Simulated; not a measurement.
# SmCu, PBEsol: a self-consistent calculation at fixed positions

Program: an electronic-structure code (development build), plane waves with its own PAW datasets. The cell is a known structure type with other elements put in, at an estimated volume. It was generated, and needn't be a real material.

## Input

Lengths are in Å, energies in eV and positions fractional. Keys for the starting density, mixing and convergence are left out.

```yaml
crystal:
  lattice:
    - [0.0, 2.85556382, 2.85556382]
    - [2.85556382, 0.0, 2.85556382]
    - [2.85556382, 2.85556382, 0.0]
  atoms:
    - { symbol: Sm, position: [0.0, 0.0, 0.0], spin: 5, spin_axis: [0.70711, 0.70711, 0.0] }
    - { symbol: Cu, position: [0.5, 0.5, 0.5], spin: -1, spin_axis: [0.70711, 0.70711, 0.0] }
kpoints:
  mp_grid: { grid: [6, 6, 6], shift: [0.0, 0.0, 0.0] }
magnetization:
  noncollinear: true
  spin_orbit: false
scf:
  occupations: { method: fermi_dirac }
hamiltonian:
  pseudopotentials: { kind: paw }
  xc: pbesol
basis:
  ecutwfc: 420
```

## Result

- Free energy: -14733.2995 eV per cell, -7366.6497 eV per atom (its zero depends on the PAW datasets)
- Energy extrapolated to zero smearing: -14733.1536 eV per cell
- Valence electrons: 35
- k-points at the start of the run: 16
- Spin: spinor wavefunctions
- Total spin moment of the cell: about (4.2, 4.2, 0.0) μB

Electrons near each atom are the smooth valence density's integral over a sphere (radii in Å: Sm 1.40, Cu 1.40). The spheres may overlap, only waves up to 11 Å⁻¹ are summed, and the values aren't ionic charges. The spin moments are the program's own, under a smooth weight round each atom that overlaps its neighbours', so an atom can show some of a neighbour's spin and they needn't add up to the total.

| Atom | Electrons | Spin moment (x, y, z), μB |
|---|---|---|
| Sm 1 | 13.68 | 3.75, 3.75, 0.00 |
| Cu 2 | 18.50 | 0.03, 0.03, 0.00 |

Long-wave Fourier components of the smooth valence density, as its integral over the cell times exp(-iG·r), in electrons:

| h k l | d, Å | Re | Im |
|---|---|---|---|
| 0 0 1 | 3.297 | -5.66 | 0.00 |
| 0 1 0 | 3.297 | -5.66 | 0.00 |
| 1 0 0 | 3.297 | -5.66 | 0.00 |
| 1 1 1 | 3.297 | -5.66 | 0.00 |
| 0 1 1 | 2.856 | 22.5 | 0.00 |
| 1 0 1 | 2.856 | 22.5 | 0.00 |
| 1 1 0 | 2.856 | 22.5 | 0.00 |
| 0 1 -1 | 2.019 | 16.7 | 0.00 |
| 1 0 -1 | 2.019 | 16.7 | 0.00 |
| 1 1 2 | 2.019 | 16.7 | 0.00 |
| 1 2 1 | 2.019 | 16.7 | 0.00 |
| 1 -1 0 | 2.019 | 16.7 | 0.00 |
| 2 1 1 | 2.019 | 16.7 | 0.00 |
| 0 1 2 | 1.722 | -6.09 | 0.00 |

This state isn't known to be the ground state. An open f shell has many self-consistent states, and a run often ends in a higher one.
